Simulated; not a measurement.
# Br8Ta2, PBE: a self-consistent calculation at fixed positions

Program: an electronic-structure code (development build), plane waves with its own PAW datasets. The cell is a known structure type with other elements put in, then strained and with its atoms displaced. It was generated, and needn't be a real material.

## Input

Lengths are in Å, energies in eV and positions fractional. Keys for the starting density, mixing and convergence are left out.

```yaml
crystal:
  lattice:
    - [0.021462, 7.221852, 0.00741]
    - [6.324695, -3.59208, -0.022142]
    - [-0.555066, 3.602518, -6.532043]
  atoms:
    - { symbol: Br, position: [0.183122, 0.2091, 0.840772] }
    - { symbol: Br, position: [0.818108, 0.798976, 0.162271] }
    - { symbol: Br, position: [0.288628, 0.73965, 0.167928] }
    - { symbol: Br, position: [0.70805, 0.234211, 0.834123] }
    - { symbol: Br, position: [0.269598, 0.73736, 0.713219] }
    - { symbol: Br, position: [0.217215, 0.245952, 0.296479] }
    - { symbol: Br, position: [0.706808, 0.230662, 0.302438] }
    - { symbol: Br, position: [0.762514, 0.737836, 0.697135] }
    - { symbol: Ta, position: [0.272296, 0.983453, 0.001528] }
    - { symbol: Ta, position: [0.735264, 0.002498, 0.010159] }
kpoints:
  mp_grid: { grid: [3, 3, 3], shift: [0.0, 0.5, 0.0] }
magnetization:
  spin_polarized: false
scf:
  occupations: { method: fermi_dirac }
  lower_state_search: "off"
hamiltonian:
  pseudopotentials: { kind: paw }
  xc: pbe
basis:
  ecutwfc: 420
```

## Result

- Free energy: -42138.3380 eV per cell, -4213.8338 eV per atom (its zero depends on the PAW datasets)
- Energy extrapolated to zero smearing: -42138.3304 eV per cell
- Valence electrons: 82
- k-points at the start of the run: 14
- Spin: not polarised

Electrons near each atom are the smooth valence density's integral over a sphere (radii in Å: Br 1.40, Ta 1.40). The spheres may overlap, only waves up to 11 Å⁻¹ are summed, and the values aren't ionic charges.

| Atom | Electrons |
|---|---|
| Br 1 | 6.14 |
| Br 2 | 6.21 |
| Br 3 | 6.16 |
| Br 4 | 6.17 |
| Br 5 | 6.18 |
| Br 6 | 6.13 |
| Br 7 | 6.22 |
| Br 8 | 6.11 |
| Ta 9 | 11.21 |
| Ta 10 | 11.27 |

Long-wave Fourier components of the smooth valence density, as its integral over the cell times exp(-iG·r), in electrons:

| h k l | d, Å | Re | Im |
|---|---|---|---|
| 0 0 1 | 6.537 | 26.9 | -0.76 |
| 0 1 0 | 6.313 | 24.8 | 0.93 |
| 1 0 0 | 5.762 | -1.24 | -0.04 |
| 1 -1 1 | 5.730 | -2.17 | 0.52 |
| 1 0 1 | 5.571 | -1.48 | -0.69 |
| 1 -1 0 | 5.557 | -3.19 | 1.63 |
| 0 1 -1 | 4.743 | 22.7 | 2.55 |
| 0 1 1 | 4.363 | 16.9 | -0.70 |
| 1 0 -1 | 3.656 | -0.94 | -0.50 |
| 1 -1 2 | 3.644 | -0.81 | -1.42 |
| 2 -1 1 | 3.611 | -14.7 | 0.79 |
| 1 1 0 | 3.580 | 0.37 | 1.21 |
| 1 -2 1 | 3.561 | -1.73 | 0.29 |
| 1 -1 -1 | 3.511 | -3.62 | 0.67 |

This state isn't known to be the ground state.
